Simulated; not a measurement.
# Au4Sc, B3LYP: a self-consistent calculation at fixed positions

Program: an electronic-structure code (development build), plane waves with its own PAW datasets. The system is an isolated atom, molecule or cluster in a periodic box.

## Input

Lengths are in Å, energies in eV and positions fractional. Keys for the starting density, mixing and convergence are left out.

```yaml
crystal:
  lattice:
    - [14.843136, 0.0, 0.0]
    - [0.0, 14.764586, 0.0]
    - [0.0, 0.0, 14.110923]
  atoms:
    - { symbol: Au, position: [0.642931975, 0.473403694, 0.425028693] }
    - { symbol: Au, position: [0.47125278, 0.641032315, 0.608737557] }
    - { symbol: Au, position: [0.357068025, 0.493654872, 0.37559622] }
    - { symbol: Au, position: [0.431537375, 0.358967685, 0.62440378] }
    - { symbol: Sc, position: [0.474296716, 0.49021643, 0.509240002] }
kpoints:
  mp_grid: { grid: [1, 1, 1], shift: [0, 0, 0] }
magnetization:
  spin_polarized: false
scf:
  occupations: { method: cold, width: 0.1478 }
hamiltonian:
  pseudopotentials: { kind: paw }
  xc: b3lyp
total_charge: 1
basis:
  ecutwfc: 420
```

## Result

- Free energy: -54786.9002 eV per cell, -10957.3800 eV per atom (its zero depends on the PAW datasets)
- Valence electrons: 86
- k-points at the start of the run: 1
- Spin: not polarised

Electrons near each atom are the smooth valence density's integral over a sphere (radii in Å: Au 1.40, Sc 1.40). The spheres may overlap, only waves up to 11 Å⁻¹ are summed, and the values aren't ionic charges.

| Atom | Electrons |
|---|---|
| Au 1 | 17.60 |
| Au 2 | 17.64 |
| Au 3 | 17.66 |
| Au 4 | 17.65 |
| Sc 5 | 9.39 |

Long-wave Fourier components of the smooth valence density, as its integral over the cell times exp(-iG·r), in electrons:

| h k l | d, Å | Re | Im |
|---|---|---|---|
| 1 0 0 | 14.843 | -68.2 | -12.7 |
| 0 1 0 | 14.765 | -70.4 | -4.43 |
| 0 0 1 | 14.111 | -67.2 | 3.87 |
| 1 1 0 | 10.468 | 52.4 | 10.6 |
| 1 -1 0 | 10.468 | 55.7 | 6.76 |
| 1 0 1 | 10.227 | 57.2 | -3.23 |
| 1 0 -1 | 10.227 | 49.5 | 17.2 |
| 0 1 1 | 10.201 | 54.8 | 7.70 |
| 0 1 -1 | 10.201 | 56.4 | -1.93 |
| 1 1 1 | 8.407 | -42.6 | -6.21 |
| 1 1 -1 | 8.407 | -42.0 | -4.01 |
| 1 -1 1 | 8.407 | -45.5 | 1.85 |
| 1 -1 -1 | 8.407 | -41.6 | -8.30 |
| 2 0 0 | 7.422 | 29.0 | 22.3 |

This state isn't known to be the ground state.
